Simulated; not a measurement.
# Rb3Bi6Tl, PBE: a self-consistent calculation at fixed positions

Program: an electronic-structure code (development build), plane waves with its own PAW datasets. The cell is a known structure type with other elements put in, then strained and with its atoms displaced. It was generated, and needn't be a real material.

## Input

Lengths are in Å, energies in eV and positions fractional. Keys for the starting density, mixing and convergence are left out.

```yaml
crystal:
  lattice:
    - [0.082483, 7.853347, -0.115186]
    - [7.806144, 0.082483, 0.015645]
    - [3.933017, 4.051085, -5.561203]
  atoms:
    - { symbol: Rb, position: [0.511659, 0.513858, 0.981512] }
    - { symbol: Bi, position: [0.211505, 0.208508, 0.576345] }
    - { symbol: Bi, position: [0.786952, 0.784663, 0.420613] }
    - { symbol: Rb, position: [0.742663, 0.244149, 0.516026] }
    - { symbol: Rb, position: [0.268503, 0.755817, 0.481414] }
    - { symbol: Bi, position: [0.004962, 0.291064, 0.999982] }
    - { symbol: Bi, position: [0.289639, 0.987808, 0.006329] }
    - { symbol: Bi, position: [0.989852, 0.698483, 0.012225] }
    - { symbol: Bi, position: [0.717981, 0.002713, 0.990592] }
    - { symbol: Tl, position: [0.00241, 0.015056, 0.989029] }
kpoints:
  mp_grid: { grid: [3, 3, 3], shift: [0.5, 0.5, 0.0] }
magnetization:
  spin_polarized: false
scf:
  occupations: { method: fermi_dirac }
  lower_state_search: "off"
hamiltonian:
  pseudopotentials: { kind: paw }
  xc: pbe
basis:
  ecutwfc: 420
```

## Result

- Free energy: -95602.9851 eV per cell, -9560.2985 eV per atom (its zero depends on the PAW datasets)
- Energy extrapolated to zero smearing: -95602.8652 eV per cell
- Valence electrons: 130
- k-points at the start of the run: 14
- Spin: not polarised

Electrons near each atom are the smooth valence density's integral over a sphere (radii in Å: Rb 1.40, Bi 1.40, Tl 1.40). The spheres may overlap, only waves up to 11 Å⁻¹ are summed, and the values aren't ionic charges.

| Atom | Electrons |
|---|---|
| Rb 1 | 7.49 |
| Bi 2 | 13.24 |
| Bi 3 | 13.15 |
| Rb 4 | 7.57 |
| Rb 5 | 7.56 |
| Bi 6 | 13.38 |
| Bi 7 | 13.23 |
| Bi 8 | 13.16 |
| Bi 9 | 13.36 |
| Tl 10 | 13.41 |

Long-wave Fourier components of the smooth valence density, as its integral over the cell times exp(-iG·r), in electrons:

| h k l | d, Å | Re | Im |
|---|---|---|---|
| 1 0 1 | 6.485 | 28.4 | -0.07 |
| 0 1 0 | 6.383 | 28.5 | 0.22 |
| 0 1 1 | 6.356 | 30.2 | 0.75 |
| 1 0 0 | 6.305 | 28.3 | 0.96 |
| 1 1 1 | 5.594 | 15.1 | 0.33 |
| 0 0 1 | 5.510 | 30.5 | 0.49 |
| 1 -1 0 | 5.477 | 15.3 | 1.46 |
| 1 1 2 | 3.961 | -3.35 | -0.38 |
| 1 -1 1 | 3.932 | -4.78 | 2.41 |
| 2 0 1 | 3.925 | 47.3 | 0.44 |
| 0 2 1 | 3.902 | 47.5 | 0.74 |
| 1 1 0 | 3.890 | -3.25 | -3.01 |
| 1 -1 -1 | 3.838 | -1.41 | -0.26 |
| 2 1 2 | 3.392 | -13.4 | 0.37 |

This state isn't known to be the ground state.
